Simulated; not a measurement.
# Cs2P2Mn2, r2SCAN: a self-consistent calculation at fixed positions

Program: an electronic-structure code (development build), plane waves with its own PAW datasets. The cell is a known structure type with other elements put in, at an estimated volume. It was generated, and needn't be a real material.

## Input

Lengths are in Å, energies in eV and positions fractional. Keys for the starting density, mixing and convergence are left out.

```yaml
crystal:
  lattice:
    - [4.383767, 0.0, 0.0]
    - [0.0, 4.383767, 0.0]
    - [0.0, 0.0, 7.884612]
  atoms:
    - { symbol: Cs, position: [0.0, 0.5, 0.644] }
    - { symbol: Cs, position: [0.5, 0.0, 0.356] }
    - { symbol: P, position: [0.0, 0.5, 0.182] }
    - { symbol: P, position: [0.5, 0.0, 0.818] }
    - { symbol: Mn, position: [0.0, 0.0, 0.0] }
    - { symbol: Mn, position: [0.5, 0.5, 0.0] }
kpoints:
  mp_grid: { grid: [4, 4, 3], shift: [0.5, 0.5, 0.5] }
magnetization:
  spin_polarized: false
scf:
  occupations: { method: fermi_dirac }
  lower_state_search: "off"
hamiltonian:
  pseudopotentials: { kind: paw }
  xc: r2scan
total_charge: -1
basis:
  ecutwfc: 500
```

## Result

- Free energy: -20686.6642 eV per cell, -3447.7774 eV per atom (its zero depends on the PAW datasets)
- Energy extrapolated to zero smearing: -20686.5327 eV per cell
- Valence electrons: 59
- k-points at the start of the run: 6
- Spin: not polarised

Electrons near each atom are the smooth valence density's integral over a sphere (radii in Å: Cs 1.40, P 1.39, Mn 1.40). The spheres may overlap, only waves up to 11 Å⁻¹ are summed, and the values aren't ionic charges.

| Atom | Electrons |
|---|---|
| Cs 1 | 6.79 |
| Cs 2 | 6.79 |
| P 3 | 4.50 |
| P 4 | 4.50 |
| Mn 5 | 14.25 |
| Mn 6 | 14.25 |

Long-wave Fourier components of the smooth valence density, as its integral over the cell times exp(-iG·r), in electrons:

| h k l | d, Å | Re | Im |
|---|---|---|---|
| 0 0 1 | 7.885 | 22.8 | 0.00 |
| 0 0 2 | 3.942 | 17.8 | 0.00 |
| 0 1 1 | 3.831 | 0.00 | -1.83 |
| 0 1 -1 | 3.831 | 0.00 | 1.83 |
| 1 0 1 | 3.831 | 0.00 | 1.83 |
| 1 0 -1 | 3.831 | 0.00 | -1.83 |
| 1 1 0 | 3.100 | 10.9 | 0.00 |
| 1 -1 0 | 3.100 | 10.9 | 0.00 |
| 0 1 2 | 2.931 | 0.00 | 7.92 |
| 0 1 -2 | 2.931 | 0.00 | -7.92 |
| 1 0 2 | 2.931 | 0.00 | -7.92 |
| 1 0 -2 | 2.931 | 0.00 | 7.92 |
| 1 1 1 | 2.885 | 22.5 | 0.00 |
| 1 1 -1 | 2.885 | 22.5 | 0.00 |

This state isn't known to be the ground state.
